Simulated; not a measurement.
# CaCrO3, r2SCAN: a self-consistent calculation at fixed positions

Program: an electronic-structure code (development build), plane waves with its own PAW datasets. The cell is a known structure type with other elements put in, at an estimated volume. It was generated, and needn't be a real material.

## Input

Lengths are in Å, energies in eV and positions fractional. Keys for the starting density, mixing and convergence are left out.

```yaml
crystal:
  lattice:
    - [3.92776598, 0.0, 0.0]
    - [0.0, 3.92776598, 0.0]
    - [0.0, 0.0, 3.92776598]
  atoms:
    - { symbol: Ca, position: [0.0, 0.0, 0.0] }
    - { symbol: Cr, position: [0.5, 0.5, 0.5] }
    - { symbol: O, position: [0.0, 0.0, 0.5] }
    - { symbol: O, position: [0.5, 0.0, 0.0] }
    - { symbol: O, position: [0.0, 0.5, 0.0] }
kpoints:
  mp_grid: { grid: [5, 5, 5], shift: [0.0, 0.0, 0.0] }
magnetization:
  spin_polarized: false
scf:
  occupations: { method: fermi_dirac }
  lower_state_search: "off"
hamiltonian:
  pseudopotentials: { kind: paw }
  xc: r2scan
basis:
  ecutwfc: 500
```

## Result

- Free energy: -6900.8061 eV per cell, -1380.1612 eV per atom (its zero depends on the PAW datasets)
- Energy extrapolated to zero smearing: -6900.7079 eV per cell
- Valence electrons: 42
- k-points at the start of the run: 10
- Spin: not polarised

Electrons near each atom are the smooth valence density's integral over a sphere (radii in Å: Ca 1.40, Cr 1.40, O 0.95). The spheres may overlap, only waves up to 11 Å⁻¹ are summed, and the values aren't ionic charges.

| Atom | Electrons |
|---|---|
| Ca 1 | 10.27 |
| Cr 2 | 12.27 |
| O 3 | 5.59 |
| O 4 | 5.59 |
| O 5 | 5.59 |

Long-wave Fourier components of the smooth valence density, as the integral over the cell of the density times exp(-iG·r), in electrons:

| h k l | d, Å | Re | Im |
|---|---|---|---|
| 0 0 1 | 3.928 | 1.56 | 0.00 |
| 0 1 0 | 3.928 | 1.56 | 0.00 |
| 1 0 0 | 3.928 | 1.56 | 0.00 |
| 0 1 1 | 2.777 | 9.86 | 0.00 |
| 0 1 -1 | 2.777 | 9.86 | 0.00 |
| 1 0 1 | 2.777 | 9.86 | 0.00 |
| 1 0 -1 | 2.777 | 9.86 | 0.00 |
| 1 1 0 | 2.777 | 9.86 | 0.00 |
| 1 -1 0 | 2.777 | 9.86 | 0.00 |
| 1 1 1 | 2.268 | -13.7 | 0.00 |
| 1 1 -1 | 2.268 | -13.7 | 0.00 |
| 1 -1 1 | 2.268 | -13.7 | 0.00 |
| 1 -1 -1 | 2.268 | -13.7 | 0.00 |
| 0 0 2 | 1.964 | 19.0 | 0.00 |

This state isn't known to be the ground state. Spin polarisation was switched off, and a magnetic state may lie much lower.
